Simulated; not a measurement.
# Ge2Cl6Rb2, PBE: a self-consistent calculation at fixed positions

Program: an electronic-structure code (development build), plane waves with its own PAW datasets. The cell is strained, with displaced atoms. It was generated, and needn't be a real material.

## Input

Lengths are in Å, energies in eV and positions fractional. Keys for the starting density, mixing and convergence are left out.

```yaml
crystal:
  lattice:
    - [7.926347, 0.024318, 0.086088]
    - [0.021131, 6.898861, 0.108555]
    - [-1.559173, 0.082079, 5.559253]
  atoms:
    - { symbol: Ge, position: [0.099247, 0.254299, 0.070543] }
    - { symbol: Ge, position: [0.86592, 0.71541, 0.910864] }
    - { symbol: Cl, position: [0.131674, 0.207149, 0.677476] }
    - { symbol: Cl, position: [0.870673, 0.769836, 0.346412] }
    - { symbol: Cl, position: [0.347412, 0.023977, 0.234816] }
    - { symbol: Cl, position: [0.650488, 0.502645, 0.816785] }
    - { symbol: Cl, position: [0.666091, 0.016536, 0.809638] }
    - { symbol: Cl, position: [0.344704, 0.519647, 0.208486] }
    - { symbol: Rb, position: [0.705999, 0.223102, 0.373175] }
    - { symbol: Rb, position: [0.29685, 0.764784, 0.690023] }
kpoints:
  mp_grid: { grid: [3, 3, 3], shift: [0.5, 0.5, 0.5] }
magnetization:
  spin_polarized: false
scf:
  occupations: { method: fermi_dirac }
  lower_state_search: "off"
hamiltonian:
  pseudopotentials: { kind: paw }
  xc: pbe
basis:
  ecutwfc: 420
```

## Result

- Free energy: -21614.0078 eV per cell, -2161.4008 eV per atom (its zero depends on the PAW datasets)
- Energy extrapolated to zero smearing: -21614.0078 eV per cell
- Valence electrons: 88
- k-points at the start of the run: 14
- Spin: not polarised

Electrons near each atom are the smooth valence density's integral over a sphere (radii in Å: Ge 1.40, Cl 1.28, Rb 1.40). The spheres may overlap, only waves up to 11 Å⁻¹ are summed, and the values aren't ionic charges.

| Atom | Electrons |
|---|---|
| Ge 1 | 12.45 |
| Ge 2 | 12.59 |
| Cl 3 | 6.20 |
| Cl 4 | 6.17 |
| Cl 5 | 6.19 |
| Cl 6 | 6.24 |
| Cl 7 | 6.19 |
| Cl 8 | 6.15 |
| Rb 9 | 7.47 |
| Rb 10 | 7.46 |

Long-wave Fourier components of the smooth valence density, as its integral over the cell times exp(-iG·r), in electrons:

| h k l | d, Å | Re | Im |
|---|---|---|---|
| 1 0 0 | 7.654 | 9.14 | 2.20 |
| 0 1 0 | 6.896 | 1.29 | -0.68 |
| 0 0 1 | 5.574 | 14.5 | 2.33 |
| 1 0 -1 | 5.193 | 17.9 | 0.11 |
| 1 1 0 | 5.160 | -11.2 | -2.87 |
| 1 -1 0 | 5.088 | 10.1 | 0.09 |
| 0 1 1 | 4.403 | -16.8 | -0.33 |
| 0 1 -1 | 4.270 | 6.21 | 0.91 |
| 1 -1 -1 | 4.188 | 11.0 | 1.69 |
| 1 1 -1 | 4.110 | -19.4 | -4.08 |
| 1 0 1 | 4.035 | 2.06 | 1.03 |
| 2 0 0 | 3.827 | -14.6 | 1.03 |
| 2 0 -1 | 3.625 | -3.60 | 1.72 |
| 1 1 1 | 3.529 | -12.0 | -3.74 |

This state isn't known to be the ground state.
